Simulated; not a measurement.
# Ir3Ti, a composed functional: a self-consistent calculation at fixed positions

Program: an electronic-structure code (development build), plane waves with its own PAW datasets. The cell matches entry 1523588 of the Crystallography Open Database, at 0.998 times its volume per atom.

## Input

Lengths are in Å, energies in eV and positions fractional. Keys for the starting density, mixing and convergence are left out.

```yaml
crystal:
  lattice:
    - [3.842031, 0.0, 0.0]
    - [0.0, 3.842031, 0.0]
    - [0.0, 0.0, 3.842031]
  atoms:
    - { symbol: Ir, position: [0.0, 0.5, 0.5], spin: 1.0 }
    - { symbol: Ir, position: [0.5, 0.0, 0.5], spin: 1.0 }
    - { symbol: Ir, position: [0.5, 0.5, 0.0], spin: 1.0 }
    - { symbol: Ti, position: [0.0, 0.0, 0.0], spin: 1.0 }
kpoints:
  mp_grid: { grid: [3, 3, 3], shift: [0, 0, 0] }
magnetization:
  spin_polarized: true
scf:
  occupations: { method: fermi_dirac }
hamiltonian:
  pseudopotentials: { kind: paw }
  xc:
    exchange: hjs_pbesol
    correlation: pbesol
    exx: { coeff: 0.34, omega: 0.213 }
basis:
  ecutwfc: 420
```

## Result

The hybrid ran on the mesh above. Its free energy and density were then corrected to a 5×5×5 mesh, by adding the change that a PBEsol run showed between the two meshes.

- Free energy: -38033.7673 eV per cell, -9508.4418 eV per atom (its zero depends on the PAW datasets)
- Valence electrons: 63
- k-points at the start of the run: 4
- Spin: collinear
- Total spin moment of the cell: about -0.2 μB

Electrons near each atom are the smooth valence density's integral over a sphere (radii in Å: Ir 1.40, Ti 1.40). The spheres may overlap, only waves up to 11 Å⁻¹ are summed, and the values aren't ionic charges. The spin moments are the program's own, from other spheres that don't overlap.

| Atom | Electrons | Spin moment, μB |
|---|---|---|
| Ir 1 | 16.26 | -0.04 |
| Ir 2 | 16.26 | -0.04 |
| Ir 3 | 16.26 | -0.04 |
| Ti 4 | 11.18 | -0.01 |

Long-wave Fourier components of the smooth valence density, as its integral over the cell times exp(-iG·r), in electrons:

| h k l | d, Å | Re | Im |
|---|---|---|---|
| 0 0 1 | 3.842 | -3.55 | 0.00 |
| 0 1 0 | 3.842 | -3.55 | 0.00 |
| 1 0 0 | 3.842 | -3.55 | 0.00 |
| 0 1 1 | 2.717 | -2.34 | 0.00 |
| 0 1 -1 | 2.717 | -2.34 | 0.00 |
| 1 0 1 | 2.717 | -2.34 | 0.00 |
| 1 0 -1 | 2.717 | -2.34 | 0.00 |
| 1 1 0 | 2.717 | -2.34 | 0.00 |
| 1 -1 0 | 2.717 | -2.34 | 0.00 |
| 1 1 1 | 2.218 | 25.5 | 0.00 |
| 1 1 -1 | 2.218 | 25.5 | 0.00 |
| 1 -1 1 | 2.218 | 25.5 | 0.00 |
| 1 -1 -1 | 2.218 | 25.5 | 0.00 |
| 0 0 2 | 1.921 | 20.1 | 0.00 |

This state isn't known to be the ground state.
